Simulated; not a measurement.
# InEr, r2SCAN: a self-consistent calculation at fixed positions

Program: an electronic-structure code (development build), plane waves with its own PAW datasets. The cell is a known structure type with other elements put in, at an estimated volume. It was generated, and needn't be a real material.

## Input

Lengths are in Å, energies in eV and positions fractional. Keys for the starting density, mixing and convergence are left out.

```yaml
crystal:
  lattice:
    - [0.0, 2.983517, 2.983517]
    - [2.983517, 0.0, 2.983517]
    - [2.983517, 2.983517, 0.0]
  atoms:
    - { symbol: In, position: [0.0, 0.0, 0.0] }
    - { symbol: Er, position: [0.5, 0.5, 0.5] }
kpoints:
  mp_grid: { grid: [5, 5, 5], shift: [0.0, 0.0, 0.0] }
magnetization:
  spin_polarized: false
scf:
  occupations: { method: fermi_dirac }
hamiltonian:
  pseudopotentials: { kind: paw }
  xc: r2scan
basis:
  ecutwfc: 500
```

## Result

- Free energy: -17708.6331 eV per cell, -8854.3166 eV per atom (its zero depends on the PAW datasets)
- Energy extrapolated to zero smearing: -17708.4330 eV per cell
- Valence electrons: 35
- k-points at the start of the run: 63 (the crystal's symmetry wasn't imposed)
- Spin: not polarised

Electrons near each atom are the smooth valence density's integral over a sphere (radii in Å: In 1.40, Er 1.40). The spheres may overlap, only waves up to 11 Å⁻¹ are summed, and the values aren't ionic charges.

| Atom | Electrons |
|---|---|
| In 1 | 11.65 |
| Er 2 | 20.02 |

Long-wave Fourier components of the smooth valence density, as its integral over the cell times exp(-iG·r), in electrons:

| h k l | d, Å | Re | Im |
|---|---|---|---|
| 0 0 1 | 3.445 | -7.28 | 0.00 |
| 0 1 0 | 3.445 | -7.28 | 0.00 |
| 1 0 0 | 3.445 | -7.29 | 0.00 |
| 1 1 1 | 3.445 | -7.28 | 0.00 |
| 0 1 1 | 2.983 | 21.9 | 0.00 |
| 1 0 1 | 2.983 | 21.9 | 0.00 |
| 1 1 0 | 2.983 | 21.9 | 0.00 |
| 0 1 -1 | 2.110 | 16.0 | 0.00 |
| 1 0 -1 | 2.110 | 16.0 | 0.00 |
| 1 1 2 | 2.110 | 16.0 | 0.00 |
| 1 2 1 | 2.110 | 16.0 | 0.00 |
| 1 -1 0 | 2.110 | 16.0 | 0.00 |
| 2 1 1 | 2.110 | 16.0 | 0.00 |
| 1 1 -1 | 1.799 | -5.05 | 0.00 |

This state isn't known to be the ground state.
